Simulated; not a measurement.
# KMo6S8, PBEsol: a self-consistent calculation at fixed positions

Program: an electronic-structure code (development build), plane waves with its own PAW datasets. The cell is a known structure type with other elements put in, at an estimated volume. It was generated, and needn't be a real material.

## Input

Lengths are in Å, energies in eV and positions fractional. Keys for the starting density, mixing and convergence are left out.

```yaml
crystal:
  lattice:
    - [6.585262, 0.0, 0.0]
    - [0.165263, 6.583191, 0.0]
    - [0.165263, 0.16116, 6.581218]
  atoms:
    - { symbol: K, position: [0.0, 0.0, 0.0] }
    - { symbol: Mo, position: [0.23479, 0.56589, 0.41741] }
    - { symbol: Mo, position: [0.41741, 0.23479, 0.56589] }
    - { symbol: Mo, position: [0.56589, 0.41741, 0.23479] }
    - { symbol: Mo, position: [0.76521, 0.43411, 0.58259] }
    - { symbol: Mo, position: [0.58259, 0.76521, 0.43411] }
    - { symbol: Mo, position: [0.43411, 0.58259, 0.76521] }
    - { symbol: S, position: [0.1233, 0.3907, 0.7365] }
    - { symbol: S, position: [0.7365, 0.1233, 0.3907] }
    - { symbol: S, position: [0.3907, 0.7365, 0.1233] }
    - { symbol: S, position: [0.8767, 0.6093, 0.2635] }
    - { symbol: S, position: [0.2635, 0.8767, 0.6093] }
    - { symbol: S, position: [0.6093, 0.2635, 0.8767] }
    - { symbol: S, position: [0.2512, 0.2512, 0.2512] }
    - { symbol: S, position: [0.7488, 0.7488, 0.7488] }
kpoints:
  mp_grid: { grid: [3, 3, 3], shift: [0.5, 0.5, 0.5] }
magnetization:
  spin_polarized: false
scf:
  occupations: { method: fermi_dirac }
  lower_state_search: "off"
hamiltonian:
  pseudopotentials: { kind: paw }
  xc: pbesol
total_charge: -1
basis:
  ecutwfc: 420
```

## Result

- Free energy: -37982.1880 eV per cell, -2532.1459 eV per atom (its zero depends on the PAW datasets)
- Energy extrapolated to zero smearing: -37982.0588 eV per cell
- Valence electrons: 142
- k-points at the start of the run: 6
- Spin: not polarised

Electrons near each atom are the smooth valence density's integral over a sphere (radii in Å: K 1.40, Mo 1.40, S 1.32). The spheres may overlap, only waves up to 11 Å⁻¹ are summed, and the values aren't ionic charges.

| Atom | Electrons |
|---|---|
| K 1 | 7.90 |
| Mo 2 | 13.11 |
| Mo 3 | 13.11 |
| Mo 4 | 13.11 |
| Mo 5 | 13.11 |
| Mo 6 | 13.11 |
| Mo 7 | 13.11 |
| S 8 | 5.54 |
| S 9 | 5.54 |
| S 10 | 5.54 |
| S 11 | 5.54 |
| S 12 | 5.54 |
| S 13 | 5.54 |
| S 14 | 5.61 |
| S 15 | 5.61 |

Long-wave Fourier components of the smooth valence density, as its integral over the cell times exp(-iG·r), in electrons:

| h k l | d, Å | Re | Im |
|---|---|---|---|
| 0 1 0 | 6.581 | -35.0 | 0.00 |
| 0 0 1 | 6.581 | -35.0 | 0.00 |
| 1 0 0 | 6.581 | -35.0 | 0.00 |
| 0 1 1 | 4.712 | 16.9 | 0.00 |
| 1 1 0 | 4.712 | 16.9 | 0.00 |
| 1 0 1 | 4.712 | 16.9 | 0.00 |
| 0 1 -1 | 4.598 | 14.3 | 0.00 |
| 1 -1 0 | 4.598 | 14.3 | 0.00 |
| 1 0 -1 | 4.598 | 14.3 | 0.00 |
| 1 1 1 | 3.896 | 17.4 | 0.00 |
| 1 1 -1 | 3.769 | 8.92 | 0.00 |
| 1 -1 1 | 3.769 | 8.92 | 0.00 |
| 1 -1 -1 | 3.769 | 8.92 | 0.00 |
| 0 2 0 | 3.291 | -1.76 | 0.00 |

This state isn't known to be the ground state.
